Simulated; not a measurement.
# Ba2Ir4S4, r2SCAN: a self-consistent calculation at fixed positions

Program: an electronic-structure code (development build), plane waves with its own PAW datasets. The cell is a known structure type with other elements put in, at an estimated volume. It was generated, and needn't be a real material.

## Input

Lengths are in Å, energies in eV and positions fractional. Keys for the starting density, mixing and convergence are left out.

```yaml
crystal:
  lattice:
    - [0.0, 6.320753, 0.0]
    - [6.320753, 0.0, 0.0]
    - [3.160377, 3.160377, -6.324591]
  atoms:
    - { symbol: Ba, position: [0.375, 0.625, 0.75] }
    - { symbol: Ba, position: [0.625, 0.375, 0.25] }
    - { symbol: Ir, position: [0.0, 0.5, 0.5] }
    - { symbol: Ir, position: [0.5, 0.0, 0.0] }
    - { symbol: Ir, position: [0.0, 0.0, 0.5] }
    - { symbol: Ir, position: [0.0, 0.0, 0.0] }
    - { symbol: S, position: [0.1303, 0.3803, 0.2394] }
    - { symbol: S, position: [0.3803, 0.1303, 0.7394] }
    - { symbol: S, position: [0.8697, 0.6197, 0.7606] }
    - { symbol: S, position: [0.6197, 0.8697, 0.2606] }
kpoints:
  mp_grid: { grid: [3, 3, 3], shift: [0.0, 0.0, 0.0] }
magnetization:
  spin_polarized: false
scf:
  occupations: { method: fermi_dirac }
  lower_state_search: "off"
hamiltonian:
  pseudopotentials: { kind: paw }
  xc: r2scan
basis:
  ecutwfc: 500
```

## Result

- Free energy: -63348.5382 eV per cell, -6334.8538 eV per atom (its zero depends on the PAW datasets)
- Energy extrapolated to zero smearing: -63348.3309 eV per cell
- Valence electrons: 112
- k-points at the start of the run: 6
- Spin: not polarised

Electrons near each atom are the smooth valence density's integral over a sphere (radii in Å: Ba 1.40, Ir 1.40, S 1.32). The spheres may overlap, only waves up to 11 Å⁻¹ are summed, and the values aren't ionic charges.

| Atom | Electrons |
|---|---|
| Ba 1 | 7.36 |
| Ba 2 | 7.36 |
| Ir 3 | 15.80 |
| Ir 4 | 15.80 |
| Ir 5 | 15.80 |
| Ir 6 | 15.80 |
| S 7 | 5.58 |
| S 8 | 5.58 |
| S 9 | 5.58 |
| S 10 | 5.58 |

Long-wave Fourier components of the smooth valence density, as its integral over the cell times exp(-iG·r), in electrons:

| h k l | d, Å | Re | Im |
|---|---|---|---|
| 0 1 0 | 5.654 | 18.7 | 0.00 |
| 0 1 1 | 5.654 | 18.7 | 0.00 |
| 1 0 0 | 5.654 | 18.7 | 0.00 |
| 1 0 1 | 5.654 | -18.7 | 0.00 |
| 1 1 2 | 3.650 | 4.40 | 0.00 |
| 1 -1 1 | 3.650 | 4.40 | 0.00 |
| 1 -1 -1 | 3.650 | -4.40 | 0.00 |
| 1 1 0 | 3.650 | -4.40 | 0.00 |
| 0 1 2 | 3.508 | 27.8 | 0.00 |
| 1 0 2 | 3.508 | 27.8 | 0.00 |
| 1 0 -1 | 3.508 | -27.8 | 0.00 |
| 0 1 -1 | 3.508 | 27.8 | 0.00 |
| 0 0 2 | 3.162 | 23.0 | 0.00 |
| 0 2 1 | 3.160 | 18.4 | 0.00 |

This state isn't known to be the ground state.
